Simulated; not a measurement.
# NaBi2O4Ge, a composed functional: a self-consistent calculation at fixed positions

Program: an electronic-structure code (development build), plane waves with its own PAW datasets. The cell is a known structure type with other elements put in, at an estimated volume. It was generated, and needn't be a real material.

## Input

Lengths are in Å, energies in eV and positions fractional. Keys for the starting density, mixing and convergence are left out.

```yaml
crystal:
  lattice:
    - [3.689992, 0.0, 0.0]
    - [0.0, 3.689992, 0.0]
    - [0.0, 0.0, 8.753053]
  atoms:
    - { symbol: Na, position: [0.0, 0.0, 0.5] }
    - { symbol: Bi, position: [0.5, 0.5, 0.7293] }
    - { symbol: Bi, position: [0.5, 0.5, 0.2707] }
    - { symbol: O, position: [0.5, 0.0, 0.851] }
    - { symbol: O, position: [0.0, 0.5, 0.851] }
    - { symbol: O, position: [0.5, 0.0, 0.149] }
    - { symbol: O, position: [0.0, 0.5, 0.149] }
    - { symbol: Ge, position: [0.0, 0.0, 0.0] }
kpoints:
  mp_grid: { grid: [5, 5, 2], shift: [0.5, 0.5, 0.0] }
magnetization:
  spin_polarized: false
scf:
  occupations: { method: fermi_dirac, width: 0.0167 }
  lower_state_search: "off"
hamiltonian:
  pseudopotentials: { kind: paw }
  xc:
    exchange: { pbe: { weight: 1.0, kappa: 0.8, mu: 0.1191 } }
    correlation: pbe
basis:
  ecutwfc: 420
```

## Result

- Free energy: -32384.6666 eV per cell, -4048.0833 eV per atom (its zero depends on the PAW datasets)
- Energy extrapolated to zero smearing: -32384.6630 eV per cell
- Valence electrons: 77
- k-points at the start of the run: 12
- Spin: not polarised

Electrons near each atom are the smooth valence density's integral over a sphere (radii in Å: Na 1.40, Bi 1.40, O 0.95, Ge 1.40). The spheres may overlap, only waves up to 11 Å⁻¹ are summed, and the values aren't ionic charges.

| Atom | Electrons |
|---|---|
| Na 1 | 8.35 |
| Bi 2 | 13.05 |
| Bi 3 | 13.05 |
| O 4 | 5.69 |
| O 5 | 5.69 |
| O 6 | 5.69 |
| O 7 | 5.69 |
| Ge 8 | 12.82 |

Long-wave Fourier components of the smooth valence density, as its integral over the cell times exp(-iG·r), in electrons:

| h k l | d, Å | Re | Im |
|---|---|---|---|
| 0 0 1 | 8.753 | 14.9 | 0.00 |
| 0 0 2 | 4.377 | -7.87 | 0.00 |
| 0 1 0 | 3.690 | -1.15 | 0.00 |
| 1 0 0 | 3.690 | -1.15 | 0.00 |
| 0 1 1 | 3.400 | 5.75 | 0.00 |
| 0 1 -1 | 3.400 | 5.75 | 0.00 |
| 1 0 1 | 3.400 | 5.75 | 0.00 |
| 1 0 -1 | 3.400 | 5.75 | 0.00 |
| 0 0 3 | 2.918 | -7.85 | 0.00 |
| 0 1 2 | 2.821 | 29.9 | 0.00 |
| 0 1 -2 | 2.821 | 29.9 | 0.00 |
| 1 0 2 | 2.821 | 29.9 | 0.00 |
| 1 0 -2 | 2.821 | 29.9 | 0.00 |
| 1 1 0 | 2.609 | 12.2 | 0.00 |

This state isn't known to be the ground state.
